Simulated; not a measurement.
# Cl8SbI3, revPBE: a self-consistent calculation at fixed positions

Program: an electronic-structure code (development build), plane waves with its own PAW datasets. The cell is strained, with displaced atoms. It was generated, and needn't be a real material.

## Input

Lengths are in Å, energies in eV and positions fractional. Keys for the starting density, mixing and convergence are left out.

```yaml
crystal:
  lattice:
    - [6.980068, -0.092093, -0.22855]
    - [0.934027, 7.0921, -0.066145]
    - [0.707155, 0.032469, 7.8831]
  atoms:
    - { symbol: Cl, position: [0.50197, 0.250826, 0.924788] }
    - { symbol: Cl, position: [0.50866, 0.747477, 0.087698] }
    - { symbol: Cl, position: [0.828008, 0.22594, 0.490603] }
    - { symbol: Cl, position: [0.14899, 0.773187, 0.50206] }
    - { symbol: Cl, position: [0.721787, 0.712182, 0.441831] }
    - { symbol: Cl, position: [0.297775, 0.279026, 0.565439] }
    - { symbol: Sb, position: [0.990978, 0.498129, 0.51272] }
    - { symbol: I, position: [0.988375, 0.990357, 0.009724] }
    - { symbol: I, position: [0.668093, 0.243761, 0.195548] }
    - { symbol: I, position: [0.330138, 0.766237, 0.837595] }
    - { symbol: Cl, position: [0.118949, 0.449911, 0.198145] }
    - { symbol: Cl, position: [0.88556, 0.51977, 0.781934] }
kpoints:
  mp_grid: { grid: [3, 3, 3], shift: [0.5, 0.0, 0.5] }
magnetization:
  spin_polarized: false
scf:
  occupations: { method: fermi_dirac }
  lower_state_search: "off"
hamiltonian:
  pseudopotentials: { kind: paw }
  xc: revpbe
basis:
  ecutwfc: 420
```

## Result

- Free energy: -37710.3526 eV per cell, -3142.5294 eV per atom (its zero depends on the PAW datasets)
- Energy extrapolated to zero smearing: -37710.3498 eV per cell
- Valence electrons: 122
- k-points at the start of the run: 14
- Spin: not polarised

Electrons near each atom are the smooth valence density's integral over a sphere (radii in Å: Cl 1.28, Sb 1.40, I 1.40). The spheres may overlap, only waves up to 11 Å⁻¹ are summed, and the values aren't ionic charges.

| Atom | Electrons |
|---|---|
| Cl 1 | 6.12 |
| Cl 2 | 6.14 |
| Cl 3 | 6.24 |
| Cl 4 | 6.21 |
| Cl 5 | 6.22 |
| Cl 6 | 6.15 |
| Sb 7 | 13.23 |
| I 8 | 14.95 |
| I 9 | 14.91 |
| I 10 | 14.92 |
| Cl 11 | 6.13 |
| Cl 12 | 6.30 |

Long-wave Fourier components of the smooth valence density, as its integral over the cell times exp(-iG·r), in electrons:

| h k l | d, Å | Re | Im |
|---|---|---|---|
| 0 0 1 | 7.902 | 5.38 | -1.57 |
| 0 1 0 | 7.104 | -8.78 | -0.59 |
| 1 0 0 | 6.925 | 14.0 | 2.56 |
| 1 0 1 | 5.360 | 4.19 | -1.83 |
| 0 1 -1 | 5.283 | 42.3 | 4.18 |
| 0 1 1 | 5.283 | 6.69 | 1.41 |
| 1 1 0 | 5.279 | 15.2 | 0.88 |
| 1 0 -1 | 5.069 | -33.2 | -3.62 |
| 1 -1 0 | 4.691 | -24.9 | -2.09 |
| 1 1 1 | 4.479 | 41.0 | -2.59 |
| 1 1 -1 | 4.305 | 18.8 | 3.17 |
| 1 -1 1 | 4.103 | 13.6 | 1.40 |
| 1 -1 -1 | 3.968 | 7.46 | 4.58 |
| 0 0 2 | 3.951 | 20.2 | -1.33 |

This state isn't known to be the ground state.
